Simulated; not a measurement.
# Cd2Ni6N2ClBi2O4Yb, PBE: a self-consistent calculation at fixed positions

Program: an electronic-structure code (development build), plane waves with its own PAW datasets. The cell is a stack of two films. It was generated, and needn't be a real material.

## Input

Lengths are in Å, energies in eV and positions fractional. Keys for the starting density, mixing and convergence are left out.

```yaml
crystal:
  lattice:
    - [3.819475, 0.103772, -0.012515]
    - [0.103772, 3.734735, -0.104028]
    - [-0.055964, -0.465197, 16.800745]
  atoms:
    - { symbol: Cd, position: [0.800435, 0.67704, 0.182068] }
    - { symbol: Cd, position: [0.770583, 0.691382, 0.402864] }
    - { symbol: Ni, position: [0.796979, 0.137758, 0.060868] }
    - { symbol: Ni, position: [0.819231, 0.200606, 0.286944] }
    - { symbol: Ni, position: [0.313903, 0.132546, 0.163883] }
    - { symbol: Ni, position: [0.241125, 0.170914, 0.398708] }
    - { symbol: Ni, position: [0.254058, 0.728159, 0.042364] }
    - { symbol: Ni, position: [0.271735, 0.668752, 0.290753] }
    - { symbol: "N", position: [0.271872, 0.177045, 0.055307] }
    - { symbol: "N", position: [0.287147, 0.202593, 0.285898] }
    - { symbol: Cl, position: [0.699399, 0.731999, 0.676967] }
    - { symbol: Bi, position: [0.196315, 0.256644, 0.797848] }
    - { symbol: Bi, position: [0.198204, 0.261274, 0.565104] }
    - { symbol: O, position: [0.74117, 0.254219, 0.851187] }
    - { symbol: O, position: [0.207698, 0.760112, 0.851584] }
    - { symbol: O, position: [0.699561, 0.25802, 0.499367] }
    - { symbol: O, position: [0.185587, 0.748726, 0.491626] }
    - { symbol: Yb, position: [0.658897, 0.765232, 0.926448] }
kpoints:
  mp_grid: { grid: [5, 5, 1], shift: [0.0, 0.0, 0.0] }
magnetization:
  spin_polarized: false
scf:
  occupations: { method: fermi_dirac }
  lower_state_search: "off"
hamiltonian:
  pseudopotentials: { kind: paw }
  xc: pbe
basis:
  ecutwfc: 420
```

## Result

- Free energy: -94250.7943 eV per cell, -5236.1552 eV per atom (its zero depends on the PAW datasets)
- Energy extrapolated to zero smearing: -94250.5775 eV per cell
- Valence electrons: 243
- k-points at the start of the run: 13
- Spin: not polarised

Electrons near each atom are the smooth valence density's integral over a sphere (radii in Å: Cd 1.40, Ni 1.38, N 1.02, Cl 1.28, Bi 1.40, O 0.95, Yb 1.40). The spheres may overlap, only waves up to 11 Å⁻¹ are summed, and the values aren't ionic charges.

| Atom | Electrons |
|---|---|
| Cd 1 | 19.04 |
| Cd 2 | 18.98 |
| Ni 3 | 18.24 |
| Ni 4 | 18.36 |
| Ni 5 | 18.16 |
| Ni 6 | 17.88 |
| Ni 7 | 18.51 |
| Ni 8 | 18.49 |
| N 9 | 5.16 |
| N 10 | 5.16 |
| Cl 11 | 6.22 |
| Bi 12 | 13.16 |
| Bi 13 | 12.80 |
| O 14 | 5.84 |
| O 15 | 5.85 |
| O 16 | 5.64 |
| O 17 | 5.65 |
| Yb 18 | 22.38 |

Long-wave Fourier components of the smooth valence density, as its integral over the cell times exp(-iG·r), in electrons:

| h k l | d, Å | Re | Im |
|---|---|---|---|
| 0 0 1 | 16.781 | 19.7 | -61.8 |
| 0 0 2 | 8.391 | 3.23 | 21.6 |
| 0 0 3 | 5.594 | -3.42 | -4.88 |
| 0 0 4 | 4.195 | -9.06 | -15.2 |
| 1 0 0 | 3.815 | 4.84 | -6.15 |
| 0 1 0 | 3.726 | 12.7 | 2.92 |
| 1 0 -1 | 3.724 | -8.52 | 19.1 |
| 1 0 1 | 3.717 | -13.0 | 6.29 |
| 0 1 -1 | 3.681 | 15.0 | 26.2 |
| 0 1 1 | 3.596 | 10.8 | 14.5 |
| 1 0 -2 | 3.479 | 2.92 | 7.28 |
| 0 1 -2 | 3.478 | 22.4 | 20.7 |
| 1 0 2 | 3.467 | -13.9 | 1.68 |
| 0 0 5 | 3.356 | 3.02 | -14.4 |

This state isn't known to be the ground state.
